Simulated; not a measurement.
# P2Pt2Eu, a composed functional: a self-consistent calculation at fixed positions

Program: an electronic-structure code (development build), plane waves with its own PAW datasets. The cell is a known structure type with other elements put in, at an estimated volume. It was generated, and needn't be a real material.

## Input

Lengths are in Å, energies in eV and positions fractional. Keys for the starting density, mixing and convergence are left out.

```yaml
crystal:
  lattice:
    - [0.0, 4.050759, 0.0]
    - [4.050759, 0.0, 0.0]
    - [2.025379, 2.025379, -4.870065]
  atoms:
    - { symbol: P, position: [0.3748, 0.3748, 0.2504] }
    - { symbol: P, position: [0.6252, 0.6252, 0.7496] }
    - { symbol: Pt, position: [0.75, 0.25, 0.5] }
    - { symbol: Pt, position: [0.25, 0.75, 0.5] }
    - { symbol: Eu, position: [0.0, 0.0, 0.0] }
kpoints:
  mp_grid: { grid: [5, 5, 4], shift: [0.0, 0.0, 0.0] }
magnetization:
  spin_polarized: false
scf:
  occupations: { method: fermi_dirac }
  lower_state_search: standard
hamiltonian:
  pseudopotentials: { kind: paw }
  xc: { exchange: r2scan, correlation: pbesol }
basis:
  ecutwfc: 500
```

## Result

- Free energy: -35411.9082 eV per cell, -7082.3816 eV per atom (its zero depends on the PAW datasets)
- Energy extrapolated to zero smearing: -35411.8557 eV per cell
- Valence electrons: 63
- k-points at the start of the run: 33
- Spin: not polarised

Electrons near each atom are the smooth valence density's integral over a sphere (radii in Å: P 1.39, Pt 1.40, Eu 1.40). The spheres may overlap, only waves up to 11 Å⁻¹ are summed, and the values aren't ionic charges.

| Atom | Electrons |
|---|---|
| P 1 | 5.26 |
| P 2 | 5.26 |
| Pt 3 | 17.52 |
| Pt 4 | 17.52 |
| Eu 5 | 14.80 |

Long-wave Fourier components of the smooth valence density, as the integral over the cell of the density times exp(-iG·r), in electrons:

| h k l | d, Å | Re | Im |
|---|---|---|---|
| 0 0 1 | 4.870 | -16.2 | 0.00 |
| 0 1 0 | 3.740 | 7.75 | 0.00 |
| 0 1 1 | 3.740 | 7.75 | 0.00 |
| 1 0 0 | 3.740 | 7.75 | 0.00 |
| 1 0 1 | 3.740 | 7.75 | 0.00 |
| 1 1 1 | 2.864 | -8.62 | 0.00 |
| 1 -1 0 | 2.864 | -8.63 | 0.00 |
| 0 1 -1 | 2.533 | 9.64 | 0.00 |
| 1 0 -1 | 2.533 | 9.64 | 0.00 |
| 0 1 2 | 2.533 | 9.64 | 0.00 |
| 1 0 2 | 2.533 | 9.64 | 0.00 |
| 1 1 0 | 2.469 | 25.5 | 0.00 |
| 1 1 2 | 2.469 | 25.5 | 0.00 |
| 1 -1 1 | 2.469 | 25.5 | 0.00 |

This state isn't known to be the ground state. Spin polarisation was switched off, and a magnetic state may lie much lower.
